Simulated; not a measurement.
# H16B7Si, a composed functional: a self-consistent calculation at fixed positions

Program: an electronic-structure code (development build), plane waves with its own PAW datasets. The cell is a crystal's, with a point defect. It was generated, and needn't be a real material.

## Input

Lengths are in Å, energies in eV and positions fractional. Keys for the starting density, mixing and convergence are left out.

```yaml
crystal:
  lattice:
    - [-2.870186, 2.875555, 3.875115]
    - [2.944967, -2.926853, 3.96946]
    - [2.871034, 2.927701, -3.913501]
  atoms:
    - { symbol: H, position: [0.369306, 0.128883, 0.255816] }
    - { symbol: H, position: [0.370459, 0.616802, 0.255744] }
    - { symbol: H, position: [0.890047, 0.142632, 0.261625] }
    - { symbol: H, position: [0.881932, 0.1214, 0.755546] }
    - { symbol: H, position: [0.883974, 0.643715, 0.253865] }
    - { symbol: H, position: [0.889929, 0.637269, 0.775645] }
    - { symbol: H, position: [0.367698, 0.108446, 0.725757] }
    - { symbol: H, position: [0.372583, 0.620736, 0.756828] }
    - { symbol: H, position: [0.622081, 0.377468, 0.24753] }
    - { symbol: H, position: [0.622551, 0.879562, 0.254238] }
    - { symbol: H, position: [0.136887, 0.382929, 0.26415] }
    - { symbol: H, position: [0.129877, 0.393993, 0.751343] }
    - { symbol: H, position: [0.133249, 0.882892, 0.253497] }
    - { symbol: H, position: [0.124983, 0.882119, 0.754673] }
    - { symbol: H, position: [0.611233, 0.379571, 0.764266] }
    - { symbol: H, position: [0.630753, 0.885094, 0.768135] }
    - { symbol: B, position: [0.998032, 0.010447, 0.014392] }
    - { symbol: B, position: [0.989099, 0.501123, 0.001225] }
    - { symbol: B, position: [0.485263, 0.98782, 0.992801] }
    - { symbol: B, position: [0.498447, 0.010902, 0.511977] }
    - { symbol: B, position: [0.499179, 0.510107, 0.997564] }
    - { symbol: B, position: [0.501434, 0.513167, 0.504087] }
    - { symbol: Si, position: [0.974135, 0.005787, 0.486361] }
    - { symbol: B, position: [0.002091, 0.502219, 0.492045] }
kpoints:
  mp_grid: { grid: [4, 4, 5], shift: [0.5, 0.5, 0.0] }
magnetization:
  spin_polarized: false
scf:
  occupations: { method: fermi_dirac }
  lower_state_search: "off"
hamiltonian:
  pseudopotentials: { kind: paw }
  xc: { exchange: rpw86, correlation: lyp }
basis:
  ecutwfc: 420
```

## Result

- Free energy: -1979.7677 eV per cell, -82.4903 eV per atom (its zero depends on the PAW datasets)
- Energy extrapolated to zero smearing: -1979.7034 eV per cell
- Valence electrons: 41
- k-points at the start of the run: 40
- Spin: not polarised

Electrons near each atom are the smooth valence density's integral over a sphere (radii in Å: H 0.66, B 1.15, Si 1.40). The spheres may overlap, only waves up to 11 Å⁻¹ are summed, and the values aren't ionic charges.

| Atom | Electrons |
|---|---|
| H 1 | 0.65 |
| H 2 | 0.65 |
| H 3 | 0.72 |
| H 4 | 0.71 |
| H 5 | 0.71 |
| H 6 | 0.64 |
| H 7 | 0.69 |
| H 8 | 0.67 |
| H 9 | 0.64 |
| H 10 | 0.73 |
| H 11 | 0.66 |
| H 12 | 0.68 |
| H 13 | 0.69 |
| H 14 | 0.68 |
| H 15 | 0.67 |
| H 16 | 0.66 |
| B 17 | 2.51 |
| B 18 | 2.45 |
| B 19 | 2.45 |
| B 20 | 2.49 |
| B 21 | 2.50 |
| B 22 | 2.43 |
| Si 23 | 3.85 |
| B 24 | 2.47 |

Long-wave Fourier components of the smooth valence density, as its integral over the cell times exp(-iG·r), in electrons:

| h k l | d, Å | Re | Im |
|---|---|---|---|
| 0 1 0 | 4.715 | 0.29 | 0.22 |
| 0 1 -1 | 4.694 | -0.22 | 0.43 |
| 1 0 0 | 4.636 | 0.28 | -0.09 |
| 1 0 -1 | 4.629 | -0.17 | 0.71 |
| 0 0 1 | 4.109 | -0.05 | -0.17 |
| 1 -1 0 | 4.107 | 0.19 | 0.48 |
| 1 1 -1 | 3.921 | 0.26 | -0.47 |
| 1 -1 -1 | 2.908 | 0.30 | 0.11 |
| 1 -1 1 | 2.901 | 0.33 | -0.45 |
| 0 2 -1 | 2.869 | 0.26 | 0.00 |
| 1 1 0 | 2.843 | -0.25 | -0.04 |
| 1 1 -2 | 2.831 | -0.28 | -0.43 |
| 2 0 -1 | 2.804 | 0.36 | -0.05 |
| 1 -2 0 | 2.484 | -0.56 | -0.18 |

This state isn't known to be the ground state.
